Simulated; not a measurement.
# NBiCa3, HSE06: a self-consistent calculation at fixed positions

Program: an electronic-structure code (development build), plane waves with its own PAW datasets. The cell is strained, with displaced atoms. It was generated, and needn't be a real material.

## Input

Lengths are in Å, energies in eV and positions fractional. Keys for the starting density, mixing and convergence are left out.

```yaml
crystal:
  lattice:
    - [4.856132, 0.071104, 0.110025]
    - [0.071104, 4.910331, -0.053307]
    - [0.110025, -0.053307, 5.076756]
  atoms:
    - { symbol: "N", position: [0.544133, 0.528054, 0.473002] }
    - { symbol: Bi, position: [0.946843, 0.991265, 0.040565] }
    - { symbol: Ca, position: [0.051372, 0.515155, 0.500376] }
    - { symbol: Ca, position: [0.425605, 0.01826, 0.490768] }
    - { symbol: Ca, position: [0.501308, 0.494326, 0.964103] }
kpoints:
  mp_grid: { grid: [2, 2, 2], shift: [0, 0, 0] }
magnetization:
  spin_polarized: false
scf:
  occupations: { method: fermi_dirac }
hamiltonian:
  pseudopotentials: { kind: paw }
  xc: hse06
basis:
  ecutwfc: 420
```

## Result

The hybrid ran on the mesh above. Its free energy and density were then corrected to a 4×4×4 mesh, by adding the change that a PBE run showed between the two meshes.

- Free energy: -18241.2061 eV per cell, -3648.2412 eV per atom (its zero depends on the PAW datasets)
- Valence electrons: 50
- k-points at the start of the run: 8
- Spin: not polarised

Electrons near each atom are the smooth valence density's integral over a sphere (radii in Å: N 1.02, Bi 1.40, Ca 1.40). The spheres may overlap, only waves up to 11 Å⁻¹ are summed, and the values aren't ionic charges.

| Atom | Electrons |
|---|---|
| N 1 | 4.72 |
| Bi 2 | 13.00 |
| Ca 3 | 8.52 |
| Ca 4 | 8.48 |
| Ca 5 | 8.44 |

Long-wave Fourier components of the smooth valence density, as its integral over the cell times exp(-iG·r), in electrons:

| h k l | d, Å | Re | Im |
|---|---|---|---|
| 0 0 1 | 5.072 | -1.07 | -2.50 |
| 0 1 0 | 4.908 | -0.59 | 1.05 |
| 1 0 0 | 4.851 | -0.68 | -0.69 |
| 1 0 1 | 3.587 | 6.80 | 4.17 |
| 0 1 -1 | 3.567 | 6.72 | 3.18 |
| 1 1 0 | 3.503 | 6.92 | 2.28 |
| 0 1 1 | 3.488 | 7.05 | -3.75 |
| 1 0 -1 | 3.430 | 4.97 | 9.17 |
| 1 -1 0 | 3.400 | 7.62 | -0.18 |
| 1 1 1 | 2.905 | 19.5 | 3.30 |
| 1 -1 1 | 2.887 | 19.1 | 2.94 |
| 1 1 -1 | 2.860 | 18.5 | 4.77 |
| 1 -1 -1 | 2.765 | 17.6 | 4.55 |
| 0 0 2 | 2.536 | 22.3 | 0.49 |

This state isn't known to be the ground state.
